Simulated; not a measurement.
# Au2Ru2Se4, PBEsol: a self-consistent calculation at fixed positions

Program: an electronic-structure code (development build), plane waves with its own PAW datasets. The cell is a known structure type with other elements put in, at an estimated volume. It was generated, and needn't be a real material.

## Input

Lengths are in Å, energies in eV and positions fractional. Keys for the starting density, mixing and convergence are left out.

```yaml
crystal:
  lattice:
    - [0.0, 5.62606522, 0.0]
    - [5.62606522, 0.0, 0.0]
    - [2.81303261, 2.81303261, -5.51983348]
  atoms:
    - { symbol: Au, position: [0.0, 0.0, 0.0] }
    - { symbol: Au, position: [0.75, 0.25, 0.5] }
    - { symbol: Ru, position: [0.5, 0.5, 0.0] }
    - { symbol: Ru, position: [0.25, 0.75, 0.5] }
    - { symbol: Se, position: [0.375, 0.37562, 0.75] }
    - { symbol: Se, position: [0.62438, 0.125, 0.25] }
    - { symbol: Se, position: [0.875, 0.87438, 0.75] }
    - { symbol: Se, position: [0.12562, 0.625, 0.25] }
kpoints:
  mp_grid: { grid: [4, 4, 3], shift: [0.5, 0.5, 0.5] }
magnetization:
  spin_polarized: false
scf:
  occupations: { method: fermi_dirac }
  lower_state_search: "off"
hamiltonian:
  pseudopotentials: { kind: paw }
  xc: pbesol
basis:
  ecutwfc: 420
```

## Result

- Free energy: -59341.9068 eV per cell, -7417.7383 eV per atom (its zero depends on the PAW datasets)
- Energy extrapolated to zero smearing: -59341.8130 eV per cell
- Valence electrons: 134
- k-points at the start of the run: 16
- Spin: not polarised

Electrons near each atom are the smooth valence density's integral over a sphere (radii in Å: Au 1.40, Ru 1.40, Se 1.40). The spheres may overlap, only waves up to 11 Å⁻¹ are summed, and the values aren't ionic charges.

| Atom | Electrons |
|---|---|
| Au 1 | 18.13 |
| Au 2 | 18.13 |
| Ru 3 | 15.17 |
| Ru 4 | 15.17 |
| Se 5 | 15.33 |
| Se 6 | 15.33 |
| Se 7 | 15.33 |
| Se 8 | 15.33 |

Long-wave Fourier components of the smooth valence density, as its integral over the cell times exp(-iG·r), in electrons:

| h k l | d, Å | Re | Im |
|---|---|---|---|
| 0 1 0 | 5.013 | 2.51 | -2.51 |
| 0 1 1 | 5.013 | 2.51 | 2.51 |
| 1 0 0 | 5.013 | 2.51 | 2.51 |
| 1 0 1 | 5.013 | 2.51 | -2.51 |
| 1 1 0 | 3.227 | 45.3 | 45.2 |
| 1 1 2 | 3.227 | 45.3 | -45.2 |
| 1 -1 1 | 3.227 | 45.3 | 45.2 |
| 1 -1 -1 | 3.227 | 45.3 | -45.2 |
| 0 1 2 | 3.080 | 2.17 | -2.17 |
| 0 1 -1 | 3.080 | 2.17 | 2.17 |
| 1 0 2 | 3.080 | 2.17 | 2.17 |
| 1 0 -1 | 3.080 | 2.17 | -2.17 |
| 0 2 1 | 2.813 | -1.32 | 0.00 |
| 2 0 1 | 2.813 | -1.32 | 0.00 |

This state isn't known to be the ground state.
